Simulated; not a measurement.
# Ga2Na2P4K4, PBE: a self-consistent calculation at fixed positions

Program: an electronic-structure code (development build), plane waves with its own PAW datasets. The cell matches entry 8104512 of the Crystallography Open Database, at 1.003 times its volume per atom.

## Input

Lengths are in Å, energies in eV and positions fractional. Keys for the starting density, mixing and convergence are left out.

```yaml
crystal:
  lattice:
    - [0.0, 0.0, 6.407236]
    - [6.619442, 0.0, 0.0]
    - [3.309721, 7.252058, -3.203618]
  atoms:
    - { symbol: Ga, position: [0.75, 0.5, 1.0] }
    - { symbol: Ga, position: [0.25, 0.5, 0.0] }
    - { symbol: Na, position: [0.25, 0.0, 0.0] }
    - { symbol: Na, position: [0.75, 0.0, 0.0] }
    - { symbol: P, position: [0.59198, 0.60648, 0.18396] }
    - { symbol: P, position: [0.40802, 0.39352, 0.81604] }
    - { symbol: P, position: [0.90802, 0.79044, 0.81604] }
    - { symbol: P, position: [0.09198, 0.20956, 0.18396] }
    - { symbol: K, position: [0.82476, 0.41737, 0.64952] }
    - { symbol: K, position: [0.17524, 0.58263, 0.35048] }
    - { symbol: K, position: [0.67524, 0.06689, 0.35048] }
    - { symbol: K, position: [0.32476, 0.93311, 0.64952] }
kpoints:
  mp_grid: { grid: [3, 3, 3], shift: [0.0, 0.0, 0.5] }
magnetization:
  spin_polarized: false
scf:
  occupations: { method: fermi_dirac }
  lower_state_search: "off"
hamiltonian:
  pseudopotentials: { kind: paw }
  xc: pbe
basis:
  ecutwfc: 420
```

## Result

- Free energy: -19718.4324 eV per cell, -1643.2027 eV per atom (its zero depends on the PAW datasets)
- Energy extrapolated to zero smearing: -19718.4322 eV per cell
- Valence electrons: 100
- k-points at the start of the run: 8
- Spin: not polarised

Electrons near each atom are the smooth valence density's integral over a sphere (radii in Å: Ga 1.40, Na 1.40, P 1.39, K 1.40). The spheres may overlap, only waves up to 11 Å⁻¹ are summed, and the values aren't ionic charges.

| Atom | Electrons |
|---|---|
| Ga 1 | 12.11 |
| Ga 2 | 12.11 |
| Na 3 | 8.35 |
| Na 4 | 8.35 |
| P 5 | 4.46 |
| P 6 | 4.46 |
| P 7 | 4.46 |
| P 8 | 4.46 |
| K 9 | 7.84 |
| K 10 | 7.84 |
| K 11 | 7.84 |
| K 12 | 7.84 |

Long-wave Fourier components of the smooth valence density, as its integral over the cell times exp(-iG·r), in electrons:

| h k l | d, Å | Re | Im |
|---|---|---|---|
| 0 0 1 | 7.252 | 29.3 | 0.00 |
| 0 1 0 | 6.022 | -10.7 | 0.00 |
| 0 1 1 | 6.022 | -10.7 | 0.00 |
| 0 1 2 | 3.904 | -6.11 | 0.00 |
| 0 1 -1 | 3.904 | -6.11 | 0.00 |
| 1 1 1 | 3.887 | 9.59 | 0.00 |
| 1 1 -1 | 3.887 | -9.59 | 0.00 |
| 1 -1 0 | 3.887 | -9.59 | 0.00 |
| 1 -1 -2 | 3.887 | 9.59 | 0.00 |
| 0 0 2 | 3.626 | 19.9 | 0.00 |
| 0 2 1 | 3.310 | 3.90 | 0.00 |
| 2 0 -1 | 3.204 | -2.30 | 0.00 |
| 0 2 0 | 3.011 | 41.0 | 0.00 |
| 0 2 2 | 3.011 | 41.0 | 0.00 |

This state isn't known to be the ground state.
